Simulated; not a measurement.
# Tl2Pd4, r2SCAN: a self-consistent calculation at fixed positions

Program: an electronic-structure code (development build), plane waves with its own PAW datasets. The cell is a known structure type with other elements put in, then strained and with its atoms displaced. It was generated, and needn't be a real material.

## Input

Lengths are in Å, energies in eV and positions fractional. Keys for the starting density, mixing and convergence are left out.

```yaml
crystal:
  lattice:
    - [-0.018805, 4.024509, 4.029246]
    - [3.935329, 0.025116, 3.985326]
    - [3.966616, 4.011875, -0.006171]
  atoms:
    - { symbol: Tl, position: [0.016082, 0.011528, 0.025942] }
    - { symbol: Tl, position: [0.260334, 0.25981, 0.241247] }
    - { symbol: Pd, position: [0.615733, 0.630367, 0.625465] }
    - { symbol: Pd, position: [0.111511, 0.636284, 0.644661] }
    - { symbol: Pd, position: [0.602836, 0.622881, 0.166789] }
    - { symbol: Pd, position: [0.615881, 0.140502, 0.627768] }
kpoints:
  mp_grid: { grid: [4, 4, 4], shift: [0.5, 0.5, 0.0] }
magnetization:
  spin_polarized: false
scf:
  occupations: { method: fermi_dirac }
  lower_state_search: "off"
hamiltonian:
  pseudopotentials: { kind: paw }
  xc: r2scan
basis:
  ecutwfc: 500
```

## Result

- Free energy: -50859.9944 eV per cell, -8476.6657 eV per atom (its zero depends on the PAW datasets)
- Energy extrapolated to zero smearing: -50859.9293 eV per cell
- Valence electrons: 98
- k-points at the start of the run: 32
- Spin: not polarised

Electrons near each atom are the smooth valence density's integral over a sphere (radii in Å: Tl 1.40, Pd 1.40). The spheres may overlap, only waves up to 11 Å⁻¹ are summed, and the values aren't ionic charges.

| Atom | Electrons |
|---|---|
| Tl 1 | 11.18 |
| Tl 2 | 11.18 |
| Pd 3 | 17.16 |
| Pd 4 | 17.16 |
| Pd 5 | 17.19 |
| Pd 6 | 17.18 |

Long-wave Fourier components of the smooth valence density, as its integral over the cell times exp(-iG·r), in electrons:

| h k l | d, Å | Re | Im |
|---|---|---|---|
| 1 0 0 | 4.638 | -13.7 | 8.50 |
| 0 0 1 | 4.619 | -12.5 | 8.85 |
| 1 1 1 | 4.609 | -14.2 | -11.3 |
| 0 1 0 | 4.571 | -12.0 | 10.6 |
| 1 1 0 | 4.010 | 2.79 | -0.25 |
| 1 0 1 | 4.005 | 3.30 | -2.30 |
| 0 1 1 | 3.960 | 1.60 | -2.24 |
| 2 1 1 | 2.847 | 12.4 | -3.93 |
| 1 0 -1 | 2.836 | 14.0 | -5.54 |
| 1 1 2 | 2.821 | 12.5 | -2.75 |
| 0 1 -1 | 2.821 | 13.2 | -2.07 |
| 1 -1 0 | 2.812 | 13.0 | -1.22 |
| 1 2 1 | 2.800 | 12.1 | -4.59 |
| 2 1 0 | 2.429 | 16.3 | 20.1 |

This state isn't known to be the ground state.
